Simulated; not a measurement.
# P2I4Cl, r2SCAN: a self-consistent calculation at fixed positions

Program: an electronic-structure code (development build), plane waves with its own PAW datasets. The cell is a crystal's, with a point defect. It was generated, and needn't be a real material.

## Input

Lengths are in Å, energies in eV and positions fractional. Keys for the starting density, mixing and convergence are left out.

```yaml
crystal:
  lattice:
    - [4.662544, -0.052587, 0.043308]
    - [0.970428, 7.346672, -0.058025]
    - [2.192986, 0.85558, 7.543814]
  atoms:
    - { symbol: P, position: [0.566511, 0.152504, 0.936688] }
    - { symbol: P, position: [0.370748, 0.856848, 0.044797] }
    - { symbol: I, position: [0.408265, 0.256719, 0.6395] }
    - { symbol: I, position: [0.582946, 0.760086, 0.300047] }
    - { symbol: I, position: [0.135859, 0.316279, 0.19841] }
    - { symbol: I, position: [0.798051, 0.677334, 0.824794] }
    - { symbol: Cl, position: [0.888423, 0.408531, 0.543888] }
kpoints:
  mp_grid: { grid: [4, 3, 3], shift: [0.5, 0.0, 0.0] }
magnetization:
  spin_polarized: false
scf:
  occupations: { method: fermi_dirac, width: 0.0184 }
  lower_state_search: "off"
hamiltonian:
  pseudopotentials: { kind: paw }
  xc: r2scan
basis:
  ecutwfc: 500
```

## Result

- Free energy: -32712.0883 eV per cell, -4673.1555 eV per atom (its zero depends on the PAW datasets)
- Energy extrapolated to zero smearing: -32712.0854 eV per cell
- Valence electrons: 85
- k-points at the start of the run: 18
- Spin: not polarised

Electrons near each atom are the smooth valence density's integral over a sphere (radii in Å: P 1.39, I 1.40, Cl 1.28). The spheres may overlap, only waves up to 11 Å⁻¹ are summed, and the values aren't ionic charges.

| Atom | Electrons |
|---|---|
| P 1 | 4.11 |
| P 2 | 4.22 |
| I 3 | 15.00 |
| I 4 | 15.06 |
| I 5 | 14.99 |
| I 6 | 15.04 |
| Cl 7 | 6.24 |

Long-wave Fourier components of the smooth valence density, as its integral over the cell times exp(-iG·r), in electrons:

| h k l | d, Å | Re | Im |
|---|---|---|---|
| 0 0 1 | 7.531 | -0.84 | -1.58 |
| 0 1 0 | 7.315 | -12.9 | -3.71 |
| 0 1 1 | 5.553 | 7.27 | 6.65 |
| 0 1 -1 | 4.987 | 0.43 | 11.3 |
| 1 0 0 | 4.453 | -10.6 | 4.37 |
| 1 0 1 | 4.396 | -3.92 | -0.69 |
| 1 1 1 | 4.038 | -22.2 | -0.10 |
| 1 1 0 | 3.956 | -38.3 | -9.69 |
| 0 0 2 | 3.765 | -20.8 | -4.09 |
| 1 -1 0 | 3.668 | 16.8 | 2.03 |
| 0 2 0 | 3.658 | -37.7 | 5.86 |
| 1 -1 1 | 3.545 | 34.0 | 3.93 |
| 0 1 2 | 3.504 | -26.0 | -4.88 |
| 1 0 -1 | 3.443 | 15.9 | 2.62 |

This state isn't known to be the ground state.
